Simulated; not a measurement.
# KZnP, PBE: a self-consistent calculation at fixed positions

Program: an electronic-structure code (development build), plane waves with its own PAW datasets. The cell is a known structure type with other elements put in, then strained and with its atoms displaced. It was generated, and needn't be a real material.

## Input

Lengths are in Å, energies in eV and positions fractional. Keys for the starting density, mixing and convergence are left out.

```yaml
crystal:
  lattice:
    - [0.003441, 3.307374, 3.288399]
    - [3.271434, 0.01712, 3.27472]
    - [3.263665, 3.285927, 0.024888]
  atoms:
    - { symbol: K, position: [0.793678, 0.733892, 0.707816] }
    - { symbol: Zn, position: [0.230424, 0.233844, 0.252897] }
    - { symbol: P, position: [0.999421, 0.976938, 0.056821] }
kpoints:
  mp_grid: { grid: [5, 5, 5], shift: [0.5, 0.0, 0.0] }
magnetization:
  spin_polarized: false
scf:
  occupations: { method: fermi_dirac }
  lower_state_search: "off"
hamiltonian:
  pseudopotentials: { kind: paw }
  xc: pbe
basis:
  ecutwfc: 420
```

## Result

- Free energy: -5611.8193 eV per cell, -1870.6064 eV per atom (its zero depends on the PAW datasets)
- Energy extrapolated to zero smearing: -5611.8178 eV per cell
- Valence electrons: 26
- k-points at the start of the run: 63
- Spin: not polarised

Electrons near each atom are the smooth valence density's integral over a sphere (radii in Å: K 1.40, Zn 1.40, P 1.39). The spheres may overlap, only waves up to 11 Å⁻¹ are summed, and the values aren't ionic charges.

| Atom | Electrons |
|---|---|
| K 1 | 8.07 |
| Zn 2 | 10.94 |
| P 3 | 4.37 |

Long-wave Fourier components of the smooth valence density, as the integral over the cell of the density times exp(-iG·r), in electrons:

| h k l | d, Å | Re | Im |
|---|---|---|---|
| 1 1 1 | 3.798 | 1.37 | 2.59 |
| 1 0 0 | 3.793 | 5.55 | -3.49 |
| 0 1 0 | 3.772 | 3.06 | -2.93 |
| 0 0 1 | 3.760 | 0.78 | -4.51 |
| 1 0 1 | 3.288 | -12.2 | -1.58 |
| 1 1 0 | 3.269 | -11.8 | -0.73 |
| 0 1 1 | 3.266 | -11.7 | -3.09 |
| 2 1 1 | 2.332 | 11.3 | 1.50 |
| 1 -1 0 | 2.319 | 11.4 | -1.32 |
| 1 1 2 | 2.316 | 11.1 | 2.24 |
| 1 2 1 | 2.314 | 11.2 | 2.84 |
| 1 0 -1 | 2.306 | 10.9 | -0.62 |
| 0 1 -1 | 2.305 | 11.4 | 0.61 |
| 2 0 1 | 1.987 | -2.08 | 3.27 |

This state isn't known to be the ground state.
